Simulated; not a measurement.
# Ge2PrMn2, a composed functional: a self-consistent calculation at fixed positions

Program: an electronic-structure code (development build), plane waves with its own PAW datasets. The cell is a known structure type with other elements put in, then strained and with its atoms displaced. It was generated, and needn't be a real material.

## Input

Lengths are in Å, energies in eV and positions fractional. Keys for the starting density, mixing and convergence are left out.

```yaml
crystal:
  lattice:
    - [0.046411, 4.196275, 0.004934]
    - [4.174374, 0.046411, -0.030011]
    - [2.148168, 2.115132, -5.289632]
  atoms:
    - { symbol: Ge, position: [0.3716, 0.364074, 0.260042] }
    - { symbol: Ge, position: [0.637594, 0.639719, 0.75041] }
    - { symbol: Pr, position: [0.999108, 0.007294, 0.983054] }
    - { symbol: Mn, position: [0.73867, 0.246298, 0.507742] }
    - { symbol: Mn, position: [0.258107, 0.767253, 0.487443] }
kpoints:
  mp_grid: { grid: [5, 5, 4], shift: [0.0, 0.0, 0.0] }
magnetization:
  spin_polarized: false
scf:
  occupations: { method: fermi_dirac }
  lower_state_search: standard
hamiltonian:
  pseudopotentials: { kind: paw }
  xc: { exchange: r2scan, correlation: pbe }
basis:
  ecutwfc: 500
```

## Result

- Free energy: -23358.2972 eV per cell, -4671.6594 eV per atom (its zero depends on the PAW datasets)
- Energy extrapolated to zero smearing: -23358.0641 eV per cell
- Valence electrons: 71
- k-points at the start of the run: 51
- Spin: not polarised

Electrons near each atom are the smooth valence density's integral over a sphere (radii in Å: Ge 1.40, Pr 1.40, Mn 1.40). The spheres may overlap, only waves up to 11 Å⁻¹ are summed, and the values aren't ionic charges.

| Atom | Electrons |
|---|---|
| Ge 1 | 13.32 |
| Ge 2 | 13.29 |
| Pr 3 | 10.33 |
| Mn 4 | 14.58 |
| Mn 5 | 14.59 |

Long-wave Fourier components of the smooth valence density, as its integral over the cell times exp(-iG·r), in electrons:

| h k l | d, Å | Re | Im |
|---|---|---|---|
| 0 0 1 | 5.277 | -17.7 | 0.65 |
| 1 0 0 | 3.902 | -8.72 | 0.46 |
| 0 1 1 | 3.900 | -8.86 | 1.21 |
| 1 0 1 | 3.895 | -8.46 | 1.85 |
| 0 1 0 | 3.862 | -5.17 | -0.24 |
| 1 1 1 | 2.992 | 3.98 | -0.69 |
| 1 -1 0 | 2.926 | 3.96 | -1.14 |
| 0 1 2 | 2.709 | 16.0 | -0.18 |
| 1 0 -1 | 2.699 | 21.0 | -0.43 |
| 1 0 2 | 2.692 | 18.8 | -0.16 |
| 0 1 -1 | 2.671 | 16.1 | -0.26 |
| 0 0 2 | 2.638 | 5.22 | 2.71 |
| 1 1 2 | 2.612 | 24.5 | 0.58 |
| 1 1 0 | 2.593 | 20.7 | -0.68 |

This state isn't known to be the ground state.
